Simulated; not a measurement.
# Pd2LaMg3, a composed functional: a self-consistent calculation at fixed positions

Program: an electronic-structure code (development build), plane waves with its own PAW datasets. The cell is a known structure type with other elements put in, then strained and with its atoms displaced. It was generated, and needn't be a real material.

## Input

Lengths are in Å, energies in eV and positions fractional. Keys for the starting density, mixing and convergence are left out.

```yaml
crystal:
  lattice:
    - [2.725396, 4.881022, 0.018561]
    - [-2.604988, 4.811505, -0.048002]
    - [0.051642, -0.013187, 4.189534]
  atoms:
    - { symbol: Pd, position: [0.373307, 0.361271, 0.017945] }
    - { symbol: Pd, position: [0.640785, 0.670217, 0.055041] }
    - { symbol: La, position: [0.004439, 0.013301, 0.980951] }
    - { symbol: Mg, position: [0.478473, 0.506061, 0.538905] }
    - { symbol: Mg, position: [0.456891, 0.024183, 0.58356] }
    - { symbol: Mg, position: [0.003115, 0.491939, 0.460883] }
kpoints:
  mp_grid: { grid: [2, 2, 3], shift: [0, 0, 0] }
magnetization:
  spin_polarized: false
scf:
  occupations: { method: fermi_dirac, width: 0.1456 }
hamiltonian:
  pseudopotentials: { kind: paw }
  xc:
    exchange: pbe
    correlation: pbe
    exx: { coeff: 0.47, omega: 0.331 }
basis:
  ecutwfc: 420
```

## Result

The hybrid ran on the mesh above. Its free energy and density were then corrected to a 4×4×4 mesh, by adding the change that a PBE run showed between the two meshes.

- Free energy: -25988.8960 eV per cell, -4331.4827 eV per atom (its zero depends on the PAW datasets)
- Valence electrons: 77
- k-points at the start of the run: 8
- Spin: not polarised

Electrons near each atom are the smooth valence density's integral over a sphere (radii in Å: Pd 1.40, La 1.40, Mg 1.40). The spheres may overlap, only waves up to 11 Å⁻¹ are summed, and the values aren't ionic charges.

| Atom | Electrons |
|---|---|
| Pd 1 | 17.66 |
| Pd 2 | 17.59 |
| La 3 | 8.24 |
| Mg 4 | 9.54 |
| Mg 5 | 9.40 |
| Mg 6 | 9.33 |

Long-wave Fourier components of the smooth valence density, as its integral over the cell times exp(-iG·r), in electrons:

| h k l | d, Å | Re | Im |
|---|---|---|---|
| 1 1 0 | 4.845 | -8.54 | -0.23 |
| 1 0 0 | 4.720 | -21.2 | -2.90 |
| 0 1 0 | 4.619 | -18.5 | -0.30 |
| 0 0 1 | 4.189 | 11.2 | -1.71 |
| 1 1 -1 | 3.179 | 7.33 | -0.82 |
| 1 0 1 | 3.163 | -2.04 | -0.06 |
| 1 1 1 | 3.158 | 2.81 | 3.32 |
| 0 1 -1 | 3.142 | -4.26 | -5.43 |
| 1 0 -1 | 3.104 | -8.87 | 5.87 |
| 0 1 1 | 3.065 | 1.77 | 8.28 |
| 2 1 0 | 2.794 | 15.3 | -3.18 |
| 1 2 0 | 2.731 | 16.0 | -5.11 |
| 1 -1 0 | 2.664 | 17.8 | 0.19 |
| 2 2 0 | 2.422 | 5.10 | 7.35 |

This state isn't known to be the ground state.
